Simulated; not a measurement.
# ThTe, a composed functional: a self-consistent calculation at fixed positions

Program: an electronic-structure code (development build), plane waves with its own PAW datasets. The cell matches entry 1527468 of the Crystallography Open Database, at 0.997 times its volume per atom.

## Input

Lengths are in Å, energies in eV and positions fractional. Keys for the starting density, mixing and convergence are left out.

```yaml
crystal:
  lattice:
    - [3.820721, 0.0, 0.0]
    - [0.0, 3.820721, 0.0]
    - [0.0, 0.0, 3.820721]
  atoms:
    - { symbol: Th, position: [0.0, 0.0, 0.0] }
    - { symbol: Te, position: [0.5, 0.5, 0.5] }
kpoints:
  mp_grid: { grid: [3, 3, 3], shift: [0, 0, 0] }
magnetization:
  spin_polarized: false
scf:
  occupations: { method: fermi_dirac }
hamiltonian:
  pseudopotentials: { kind: paw }
  xc:
    exchange: hjs_pbesol
    correlation: pbesol
    exx: { coeff: 0.15, omega: 0.237 }
basis:
  ecutwfc: 420
```

## Result

The hybrid ran on the mesh above. Its free energy and density were then corrected to a 5×5×5 mesh, by adding the change that a PBEsol run showed between the two meshes.

- Free energy: -20003.8371 eV per cell, -10001.9185 eV per atom (its zero depends on the PAW datasets)
- Valence electrons: 28
- k-points at the start of the run: 4
- Spin: not polarised

Electrons near each atom are the smooth valence density's integral over a sphere (radii in Å: Th 1.40, Te 1.40). The spheres may overlap, only waves up to 11 Å⁻¹ are summed, and the values aren't ionic charges.

| Atom | Electrons |
|---|---|
| Th 1 | 8.53 |
| Te 2 | 14.26 |

Long-wave Fourier components of the smooth valence density, as its integral over the cell times exp(-iG·r), in electrons:

| h k l | d, Å | Re | Im |
|---|---|---|---|
| 0 0 1 | 3.821 | -5.57 | 0.00 |
| 0 1 0 | 3.821 | -5.57 | 0.00 |
| 1 0 0 | 3.821 | -5.57 | 0.00 |
| 0 1 1 | 2.702 | 11.4 | 0.00 |
| 0 1 -1 | 2.702 | 11.4 | 0.00 |
| 1 0 1 | 2.702 | 11.4 | 0.00 |
| 1 0 -1 | 2.702 | 11.4 | 0.00 |
| 1 1 0 | 2.702 | 11.4 | 0.00 |
| 1 -1 0 | 2.702 | 11.4 | 0.00 |
| 1 1 1 | 2.206 | -5.27 | 0.00 |
| 1 1 -1 | 2.206 | -5.27 | 0.00 |
| 1 -1 1 | 2.206 | -5.27 | 0.00 |
| 1 -1 -1 | 2.206 | -5.27 | 0.00 |
| 0 0 2 | 1.910 | 6.45 | 0.00 |

This state isn't known to be the ground state.
